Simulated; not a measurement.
# Ga3O6P, PBE: a self-consistent calculation at fixed positions

Program: an electronic-structure code (development build), plane waves with its own PAW datasets. The cell is a crystal's, with a point defect. It was generated, and needn't be a real material.

## Input

Lengths are in Å, energies in eV and positions fractional. Keys for the starting density, mixing and convergence are left out.

```yaml
crystal:
  lattice:
    - [4.080658, 2.254205, 2.480143]
    - [-3.967903, 2.302086, 2.234013]
    - [0.097844, -4.554832, 2.355602]
  atoms:
    - { symbol: Ga, position: [0.957499, 0.567952, 0.584909] }
    - { symbol: Ga, position: [0.578813, 0.966384, 0.595268] }
    - { symbol: Ga, position: [0.596156, 0.597538, 0.992267] }
    - { symbol: O, position: [0.966769, 0.290992, 0.272777] }
    - { symbol: O, position: [0.293281, 0.959376, 0.270815] }
    - { symbol: O, position: [0.887704, 0.860418, 0.899943] }
    - { symbol: O, position: [0.360647, 0.736062, 0.726354] }
    - { symbol: O, position: [0.731695, 0.333774, 0.73372] }
    - { symbol: O, position: [0.728606, 0.717157, 0.345463] }
    - { symbol: P, position: [0.123332, 0.125118, 0.131646] }
kpoints:
  mp_grid: { grid: [4, 4, 4], shift: [0.0, 0.5, 0.0] }
magnetization:
  spin_polarized: false
scf:
  occupations: { method: fermi_dirac }
  lower_state_search: "off"
hamiltonian:
  pseudopotentials: { kind: paw }
  xc: pbe
basis:
  ecutwfc: 420
```

## Result

- Free energy: -15510.4462 eV per cell, -1551.0446 eV per atom (its zero depends on the PAW datasets)
- Energy extrapolated to zero smearing: -15510.4460 eV per cell
- Valence electrons: 80
- k-points at the start of the run: 32
- Spin: not polarised

Electrons near each atom are the smooth valence density's integral over a sphere (radii in Å: Ga 1.40, O 0.95, P 1.39). The spheres may overlap, only waves up to 11 Å⁻¹ are summed, and the values aren't ionic charges.

| Atom | Electrons |
|---|---|
| Ga 1 | 12.63 |
| Ga 2 | 12.96 |
| Ga 3 | 12.64 |
| O 4 | 6.00 |
| O 5 | 5.85 |
| O 6 | 5.81 |
| O 7 | 5.72 |
| O 8 | 5.76 |
| O 9 | 5.78 |
| P 10 | 7.89 |

Long-wave Fourier components of the smooth valence density, as its integral over the cell times exp(-iG·r), in electrons:

| h k l | d, Å | Re | Im |
|---|---|---|---|
| 1 0 0 | 5.066 | -2.71 | 18.0 |
| 0 0 1 | 4.907 | -6.76 | 8.54 |
| 0 1 0 | 4.835 | -2.94 | 17.0 |
| 1 -1 0 | 4.019 | -5.21 | -0.35 |
| 0 1 -1 | 3.983 | 3.16 | 4.32 |
| 1 0 -1 | 3.943 | 3.85 | 4.82 |
| 1 0 1 | 3.216 | -11.9 | -6.76 |
| 1 -1 1 | 3.189 | 24.4 | -12.6 |
| 1 1 0 | 3.137 | -11.4 | -17.0 |
| 0 1 1 | 3.077 | -10.3 | -3.86 |
| 1 1 -1 | 3.076 | 30.7 | -9.06 |
| 1 -1 -1 | 3.035 | 24.7 | 11.3 |
| 2 0 0 | 2.533 | 6.74 | -1.76 |
| 2 -1 0 | 2.508 | -3.30 | -1.11 |

This state isn't known to be the ground state.
